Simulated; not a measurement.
# Rh2Bi4, r2SCAN: a self-consistent calculation at fixed positions

Program: an electronic-structure code (development build), plane waves with its own PAW datasets. The cell is a known structure type with other elements put in, then strained and with its atoms displaced. It was generated, and needn't be a real material.

## Input

Lengths are in Å, energies in eV and positions fractional. Keys for the starting density, mixing and convergence are left out.

```yaml
crystal:
  lattice:
    - [0.134317, -0.023732, 5.606925]
    - [3.625573, -3.583561, 2.900337]
    - [3.328394, 3.4207, -2.73568]
  atoms:
    - { symbol: Rh, position: [0.219137, 0.010493, 0.008621] }
    - { symbol: Rh, position: [0.755072, 0.995036, 0.004783] }
    - { symbol: Bi, position: [0.67702, 0.491792, 0.807228] }
    - { symbol: Bi, position: [0.171187, 0.183351, 0.513841] }
    - { symbol: Bi, position: [0.341063, 0.506835, 0.14224] }
    - { symbol: Bi, position: [0.862905, 0.83283, 0.506941] }
kpoints:
  mp_grid: { grid: [4, 4, 4], shift: [0.5, 0.5, 0.0] }
magnetization:
  spin_polarized: false
scf:
  occupations: { method: fermi_dirac, width: 0.0458 }
  lower_state_search: "off"
hamiltonian:
  pseudopotentials: { kind: paw }
  xc: r2scan
basis:
  ecutwfc: 500
```

## Result

- Free energy: -62474.4857 eV per cell, -10412.4143 eV per atom (its zero depends on the PAW datasets)
- Energy extrapolated to zero smearing: -62474.4743 eV per cell
- Valence electrons: 94
- k-points at the start of the run: 32
- Spin: not polarised

Electrons near each atom are the smooth valence density's integral over a sphere (radii in Å: Rh 1.40, Bi 1.40). The spheres may overlap, only waves up to 11 Å⁻¹ are summed, and the values aren't ionic charges.

| Atom | Electrons |
|---|---|
| Rh 1 | 16.30 |
| Rh 2 | 16.28 |
| Bi 3 | 12.84 |
| Bi 4 | 12.85 |
| Bi 5 | 12.86 |
| Bi 6 | 12.86 |

Long-wave Fourier components of the smooth valence density, as its integral over the cell times exp(-iG·r), in electrons:

| h k l | d, Å | Re | Im |
|---|---|---|---|
| 0 1 0 | 5.039 | 16.0 | -1.13 |
| 0 0 1 | 4.810 | 16.7 | 2.05 |
| 1 1 0 | 4.464 | 3.06 | 1.13 |
| 1 1 -1 | 4.382 | 2.01 | 1.43 |
| 1 0 0 | 4.353 | 4.58 | -0.45 |
| 1 0 -1 | 4.262 | 1.55 | -1.38 |
| 0 1 -1 | 3.487 | 5.86 | 1.96 |
| 0 1 1 | 3.471 | 8.02 | -1.86 |
| 1 2 0 | 2.813 | -22.4 | 3.44 |
| 2 1 -1 | 2.801 | 8.70 | -10.5 |
| 1 2 -1 | 2.796 | 21.1 | -3.31 |
| 1 -1 0 | 2.731 | 23.6 | -0.85 |
| 1 1 1 | 2.724 | 21.9 | -0.04 |
| 1 -1 -1 | 2.704 | -18.0 | 2.04 |

This state isn't known to be the ground state.
